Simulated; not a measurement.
# Pb4Br4F4, a composed functional: a self-consistent calculation at fixed positions

Program: an electronic-structure code (development build), plane waves with its own PAW datasets. The cell is a slab in vacuum. It was generated, and needn't be a real material.

## Input

Lengths are in Å, energies in eV and positions fractional. Keys for the starting density, mixing and convergence are left out.

```yaml
crystal:
  lattice:
    - [4.236101, 0.0, 0.0]
    - [-0.110343, -7.664561, 0.0]
    - [0.0, 0.0, 23.53787949]
  atoms:
    - { symbol: Pb, position: [0.991794, 0.167971, 0.45640448] }
    - { symbol: Pb, position: [0.948876, 0.19583, 0.63336592] }
    - { symbol: Pb, position: [0.448496, 0.811939, 0.36112004] }
    - { symbol: Pb, position: [0.509188, 0.79968, 0.54154725] }
    - { symbol: Br, position: [0.98799, 0.646468, 0.45593435] }
    - { symbol: Br, position: [0.015455, 0.647843, 0.63072405] }
    - { symbol: Br, position: [0.50518, 0.358199, 0.36836024] }
    - { symbol: Br, position: [0.524972, 0.338811, 0.55279852] }
    - { symbol: F, position: [0.516371, 0.024955, 0.44810452] }
    - { symbol: F, position: [0.50283, 0.993796, 0.63887996] }
    - { symbol: F, position: [0.975387, 0.000694, 0.36675993] }
    - { symbol: F, position: [0.99941, 0.016459, 0.54508108] }
kpoints:
  mp_grid: { grid: [4, 3, 1], shift: [0.5, 0.5, 0.0] }
magnetization:
  spin_polarized: false
scf:
  occupations: { method: gaussian, width: 0.1041 }
  lower_state_search: "off"
hamiltonian:
  pseudopotentials: { kind: paw }
  xc: { exchange: rpbe, correlation: pbe }
efield:
  axis: 3
  dipole_correction: true
basis:
  ecutwfc: 420
```

## Result

- Free energy: -62093.1574 eV per cell, -5174.4298 eV per atom (its zero depends on the PAW datasets)
- Energy extrapolated to zero smearing: -62093.1574 eV per cell
- Valence electrons: 112
- k-points at the start of the run: 6
- Spin: not polarised

Electrons near each atom are the smooth valence density's integral over a sphere (radii in Å: Pb 1.40, Br 1.40, F 0.96). The spheres may overlap, only waves up to 11 Å⁻¹ are summed, and the values aren't ionic charges.

| Atom | Electrons |
|---|---|
| Pb 1 | 11.79 |
| Pb 2 | 11.73 |
| Pb 3 | 11.66 |
| Pb 4 | 11.71 |
| Br 5 | 6.05 |
| Br 6 | 6.03 |
| Br 7 | 6.04 |
| Br 8 | 6.10 |
| F 9 | 6.70 |
| F 10 | 6.64 |
| F 11 | 6.65 |
| F 12 | 6.68 |

Long-wave Fourier components of the smooth valence density, as the integral over the cell of the density times exp(-iG·r), in electrons:

| h k l | d, Å | Re | Im |
|---|---|---|---|
| 0 0 1 | 23.538 | -89.8 | -0.24 |
| 0 0 2 | 11.769 | 38.3 | 0.10 |
| 0 0 3 | 7.846 | 8.99 | 0.30 |
| 0 1 0 | 7.665 | 30.9 | -1.04 |
| 0 1 1 | 7.288 | -18.6 | 0.08 |
| 0 1 -1 | 7.288 | -31.3 | 2.21 |
| 0 1 2 | 6.423 | 4.88 | 0.88 |
| 0 1 -2 | 6.423 | 17.2 | -3.10 |
| 0 0 4 | 5.885 | -26.6 | -0.48 |
| 0 1 3 | 5.483 | 0.15 | -2.19 |
| 0 1 -3 | 5.483 | 3.92 | 2.85 |
| 0 0 5 | 4.708 | 13.9 | 0.19 |
| 0 1 4 | 4.668 | 6.01 | 3.63 |
| 0 1 -4 | 4.668 | -19.8 | -1.13 |

This state isn't known to be the ground state.
